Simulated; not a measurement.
# Fe4As4, PBE: a self-consistent calculation at fixed positions

Program: an electronic-structure code (development build), plane waves with its own PAW datasets. The cell is strained, with displaced atoms. It was generated, and needn't be a real material.

## Input

Lengths are in Å, energies in eV and positions fractional. Keys for the starting density, mixing and convergence are left out.

```yaml
crystal:
  lattice:
    - [5.909847, -0.002062, 0.080988]
    - [-0.001861, 5.490614, 0.089231]
    - [0.045313, 0.055334, 3.374455]
  atoms:
    - { symbol: Fe, position: [0.246555, 0.022206, 0.21607] }
    - { symbol: Fe, position: [0.811426, 0.014865, 0.669919] }
    - { symbol: Fe, position: [0.722237, 0.49828, 0.753349] }
    - { symbol: Fe, position: [0.308838, 0.496715, 0.263961] }
    - { symbol: As, position: [0.550094, 0.209779, 0.32032] }
    - { symbol: As, position: [0.438261, 0.80703, 0.771521] }
    - { symbol: As, position: [0.077251, 0.281294, 0.800985] }
    - { symbol: As, position: [0.919635, 0.707072, 0.194721] }
kpoints:
  mp_grid: { grid: [3, 4, 5], shift: [0.0, 0.5, 0.5] }
magnetization:
  spin_polarized: false
scf:
  occupations: { method: fermi_dirac }
  lower_state_search: "off"
hamiltonian:
  pseudopotentials: { kind: paw }
  xc: pbe
basis:
  ecutwfc: 420
```

## Result

- Free energy: -37346.1640 eV per cell, -4668.2705 eV per atom (its zero depends on the PAW datasets)
- Energy extrapolated to zero smearing: -37346.0245 eV per cell
- Valence electrons: 124
- k-points at the start of the run: 30
- Spin: not polarised

Electrons near each atom are the smooth valence density's integral over a sphere (radii in Å: Fe 1.40, As 1.40). The spheres may overlap, only waves up to 11 Å⁻¹ are summed, and the values aren't ionic charges.

| Atom | Electrons |
|---|---|
| Fe 1 | 16.54 |
| Fe 2 | 16.20 |
| Fe 3 | 16.14 |
| Fe 4 | 16.17 |
| As 5 | 14.85 |
| As 6 | 14.46 |
| As 7 | 14.55 |
| As 8 | 14.34 |

Long-wave Fourier components of the smooth valence density, as its integral over the cell times exp(-iG·r), in electrons:

| h k l | d, Å | Re | Im |
|---|---|---|---|
| 1 0 0 | 5.908 | -3.55 | -0.99 |
| 0 1 0 | 5.488 | 1.61 | -4.44 |
| 1 -1 0 | 4.024 | 4.84 | -2.67 |
| 1 1 0 | 4.018 | -3.15 | -2.71 |
| 0 0 1 | 3.372 | -0.22 | -0.19 |
| 1 0 1 | 2.964 | -20.0 | -2.74 |
| 2 0 0 | 2.954 | -12.7 | 12.6 |
| 0 1 1 | 2.916 | -4.82 | 6.40 |
| 1 0 -1 | 2.895 | 33.1 | -13.2 |
| 0 1 -1 | 2.832 | -3.86 | 4.91 |
| 0 2 0 | 2.744 | 10.8 | -3.98 |
| 1 1 1 | 2.639 | 24.9 | -8.91 |
| 2 -1 0 | 2.603 | 26.5 | 2.66 |
| 2 1 0 | 2.600 | -23.4 | 4.70 |

This state isn't known to be the ground state.
